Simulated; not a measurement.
# Y2Rh6B2, a composed functional: a self-consistent calculation at fixed positions

Program: an electronic-structure code (development build), plane waves with its own PAW datasets. The cell is a slab in vacuum. It was generated, and needn't be a real material.

## Input

Lengths are in Å, energies in eV and positions fractional. Keys for the starting density, mixing and convergence are left out.

```yaml
crystal:
  lattice:
    - [4.150111, 0.0, 0.0]
    - [-0.006397, 4.146466, 0.0]
    - [0.0, 0.0, 16.290939]
  atoms:
    - { symbol: "Y", position: [0.994919, 0.965351, 0.191105] }
    - { symbol: "Y", position: [0.968095, 0.950109, 0.446266] }
    - { symbol: Rh, position: [0.490104, 0.99532, 0.063775] }
    - { symbol: Rh, position: [0.474027, 0.957046, 0.318819] }
    - { symbol: Rh, position: [0.491936, 0.475356, 0.191471] }
    - { symbol: Rh, position: [0.478213, 0.439528, 0.446912] }
    - { symbol: Rh, position: [0.989914, 0.486224, 0.06407] }
    - { symbol: Rh, position: [0.971823, 0.450087, 0.321304] }
    - { symbol: B, position: [0.490877, 0.493051, 0.064228] }
    - { symbol: B, position: [0.480295, 0.459222, 0.320564] }
kpoints:
  mp_grid: { grid: [4, 4, 1], shift: [0.5, 0.5, 0.0] }
magnetization:
  spin_polarized: false
scf:
  occupations: { method: fermi_dirac }
  lower_state_search: "off"
hamiltonian:
  pseudopotentials: { kind: paw }
  xc: { exchange: { b88: 0.26, rpbe: 0.74 }, correlation: pbe }
basis:
  ecutwfc: 420
```

## Result

- Free energy: -46509.1325 eV per cell, -4650.9133 eV per atom (its zero depends on the PAW datasets)
- Energy extrapolated to zero smearing: -46509.0089 eV per cell
- Valence electrons: 130
- k-points at the start of the run: 8
- Spin: not polarised

Electrons near each atom are the smooth valence density's integral over a sphere (radii in Å: Y 1.40, Rh 1.40, B 1.15). The spheres may overlap, only waves up to 11 Å⁻¹ are summed, and the values aren't ionic charges.

| Atom | Electrons |
|---|---|
| Y 1 | 9.03 |
| Y 2 | 8.91 |
| Rh 3 | 16.35 |
| Rh 4 | 16.54 |
| Rh 5 | 16.49 |
| Rh 6 | 16.32 |
| Rh 7 | 16.35 |
| Rh 8 | 16.54 |
| B 9 | 3.27 |
| B 10 | 3.50 |

Long-wave Fourier components of the smooth valence density, as its integral over the cell times exp(-iG·r), in electrons:

| h k l | d, Å | Re | Im |
|---|---|---|---|
| 0 0 1 | 16.291 | 2.02 | -81.6 |
| 0 0 2 | 8.146 | 3.02 | 0.56 |
| 0 0 3 | 5.430 | 9.00 | -30.9 |
| 1 0 0 | 4.150 | -16.2 | -0.99 |
| 0 1 0 | 4.146 | -15.3 | -5.12 |
| 0 0 4 | 4.073 | -0.10 | -15.9 |
| 1 0 1 | 4.022 | 1.98 | 10.2 |
| 1 0 -1 | 4.022 | 3.22 | -9.95 |
| 0 1 1 | 4.018 | -0.23 | 11.7 |
| 0 1 -1 | 4.018 | 4.87 | -7.39 |
| 1 0 2 | 3.698 | -0.36 | 0.40 |
| 1 0 -2 | 3.698 | -0.12 | -0.40 |
| 0 1 2 | 3.695 | 1.12 | -1.24 |
| 0 1 -2 | 3.695 | -1.91 | -2.24 |

This state isn't known to be the ground state.
